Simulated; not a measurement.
# BiAgCs2Cl6, a composed functional: a self-consistent calculation at fixed positions

Program: an electronic-structure code (development build), plane waves with its own PAW datasets. The cell is a known structure type with other elements put in, then strained and with its atoms displaced. It was generated, and needn't be a real material.

## Input

Lengths are in Å, energies in eV and positions fractional. Keys for the starting density, mixing and convergence are left out.

```yaml
crystal:
  lattice:
    - [-0.015595, 5.501262, 5.572328]
    - [5.436942, 0.036916, 5.519817]
    - [5.416331, 5.428141, 0.057526]
  atoms:
    - { symbol: Bi, position: [0.045939, 0.0241, 0.964996] }
    - { symbol: Ag, position: [0.525302, 0.497579, 0.49463] }
    - { symbol: Cs, position: [0.247159, 0.24742, 0.238225] }
    - { symbol: Cs, position: [0.722328, 0.74923, 0.763988] }
    - { symbol: Cl, position: [0.251162, 0.760764, 0.247436] }
    - { symbol: Cl, position: [0.248699, 0.733199, 0.785857] }
    - { symbol: Cl, position: [0.773191, 0.22644, 0.771378] }
    - { symbol: Cl, position: [0.773418, 0.269749, 0.229249] }
    - { symbol: Cl, position: [0.239659, 0.261661, 0.779767] }
    - { symbol: Cl, position: [0.729035, 0.801346, 0.215266] }
kpoints:
  mp_grid: { grid: [3, 3, 3], shift: [0.5, 0.0, 0.0] }
magnetization:
  spin_polarized: false
scf:
  occupations: { method: fermi_dirac }
  lower_state_search: "off"
hamiltonian:
  pseudopotentials: { kind: paw }
  xc: { exchange: r2scan, correlation: pbe }
basis:
  ecutwfc: 500
```

## Result

- Free energy: -37900.6788 eV per cell, -3790.0679 eV per atom (its zero depends on the PAW datasets)
- Energy extrapolated to zero smearing: -37900.6788 eV per cell
- Valence electrons: 94
- k-points at the start of the run: 14
- Spin: not polarised

Electrons near each atom are the smooth valence density's integral over a sphere (radii in Å: Bi 1.40, Ag 1.40, Cs 1.40, Cl 1.28). The spheres may overlap, only waves up to 11 Å⁻¹ are summed, and the values aren't ionic charges.

| Atom | Electrons |
|---|---|
| Bi 1 | 12.65 |
| Ag 2 | 17.80 |
| Cs 3 | 6.69 |
| Cs 4 | 6.68 |
| Cl 5 | 6.25 |
| Cl 6 | 6.25 |
| Cl 7 | 6.27 |
| Cl 8 | 6.24 |
| Cl 9 | 6.32 |
| Cl 10 | 6.22 |

Long-wave Fourier components of the smooth valence density, as the integral over the cell of the density times exp(-iG·r), in electrons:

| h k l | d, Å | Re | Im |
|---|---|---|---|
| 1 0 0 | 6.365 | -4.63 | -0.91 |
| 1 1 1 | 6.341 | -6.08 | -0.64 |
| 0 1 0 | 6.285 | -3.32 | -2.21 |
| 0 0 1 | 6.253 | 1.66 | 1.74 |
| 1 1 0 | 5.516 | 26.3 | -8.87 |
| 1 0 1 | 5.445 | 27.1 | -2.45 |
| 0 1 1 | 5.434 | 27.3 | -0.10 |
| 2 1 1 | 3.915 | 22.1 | -7.28 |
| 1 2 1 | 3.873 | 23.5 | -0.54 |
| 1 0 -1 | 3.869 | 22.7 | -7.36 |
| 1 -1 0 | 3.859 | 23.1 | 1.26 |
| 0 1 -1 | 3.837 | 23.5 | -2.27 |
| 1 1 2 | 3.834 | 23.5 | 2.13 |
| 2 1 0 | 3.338 | -3.52 | -1.89 |

This state isn't known to be the ground state.
